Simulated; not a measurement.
# Cl2O2Sc2, r2SCAN: a self-consistent calculation at fixed positions

Program: an electronic-structure code (development build), plane waves with its own PAW datasets. The cell is a known structure type with other elements put in, at an estimated volume. It was generated, and needn't be a real material.

## Input

Lengths are in Å, energies in eV and positions fractional. Keys for the starting density, mixing and convergence are left out.

```yaml
crystal:
  lattice:
    - [3.466867, 0.0, 0.0]
    - [0.0, 3.861155, 0.0]
    - [0.0, 0.0, 8.495069]
  atoms:
    - { symbol: Cl, position: [0.25, 0.25, 0.16758] }
    - { symbol: Cl, position: [0.75, 0.75, 0.83242] }
    - { symbol: O, position: [0.75, 0.75, 0.4679] }
    - { symbol: O, position: [0.25, 0.25, 0.5321] }
    - { symbol: Sc, position: [0.75, 0.25, 0.39341] }
    - { symbol: Sc, position: [0.25, 0.75, 0.60659] }
kpoints:
  mp_grid: { grid: [5, 5, 2], shift: [0.0, 0.0, 0.0] }
magnetization:
  spin_polarized: false
scf:
  occupations: { method: gaussian, width: 0.0102 }
  lower_state_search: "off"
hamiltonian:
  pseudopotentials: { kind: paw }
  xc: r2scan
basis:
  ecutwfc: 500
```

## Result

- Free energy: -7599.6762 eV per cell, -1266.6127 eV per atom (its zero depends on the PAW datasets)
- Energy extrapolated to zero smearing: -7599.6762 eV per cell
- Valence electrons: 48
- k-points at the start of the run: 18
- Spin: not polarised

Electrons near each atom are the smooth valence density's integral over a sphere (radii in Å: Cl 1.28, O 0.95, Sc 1.40). The spheres may overlap, only waves up to 11 Å⁻¹ are summed, and the values aren't ionic charges.

| Atom | Electrons |
|---|---|
| Cl 1 | 6.23 |
| Cl 2 | 6.23 |
| O 3 | 5.84 |
| O 4 | 5.84 |
| Sc 5 | 9.97 |
| Sc 6 | 9.97 |

Long-wave Fourier components of the smooth valence density, as its integral over the cell times exp(-iG·r), in electrons:

| h k l | d, Å | Re | Im |
|---|---|---|---|
| 0 0 1 | 8.495 | -20.6 | 0.00 |
| 0 0 2 | 4.247 | 8.25 | 0.00 |
| 0 1 1 | 3.515 | -14.2 | 0.00 |
| 0 1 -1 | 3.515 | 14.2 | 0.00 |
| 1 0 1 | 3.210 | 3.26 | 0.00 |
| 1 0 -1 | 3.210 | -3.26 | 0.00 |
| 0 1 2 | 2.857 | 2.78 | 0.00 |
| 0 1 -2 | 2.857 | -2.78 | 0.00 |
| 0 0 3 | 2.832 | -8.73 | 0.00 |
| 1 0 2 | 2.686 | -19.4 | 0.00 |
| 1 0 -2 | 2.686 | 19.4 | 0.00 |
| 1 1 0 | 2.580 | -2.70 | 0.00 |
| 1 -1 0 | 2.580 | 2.70 | 0.00 |
| 1 1 1 | 2.468 | -2.88 | 0.00 |

This state isn't known to be the ground state.
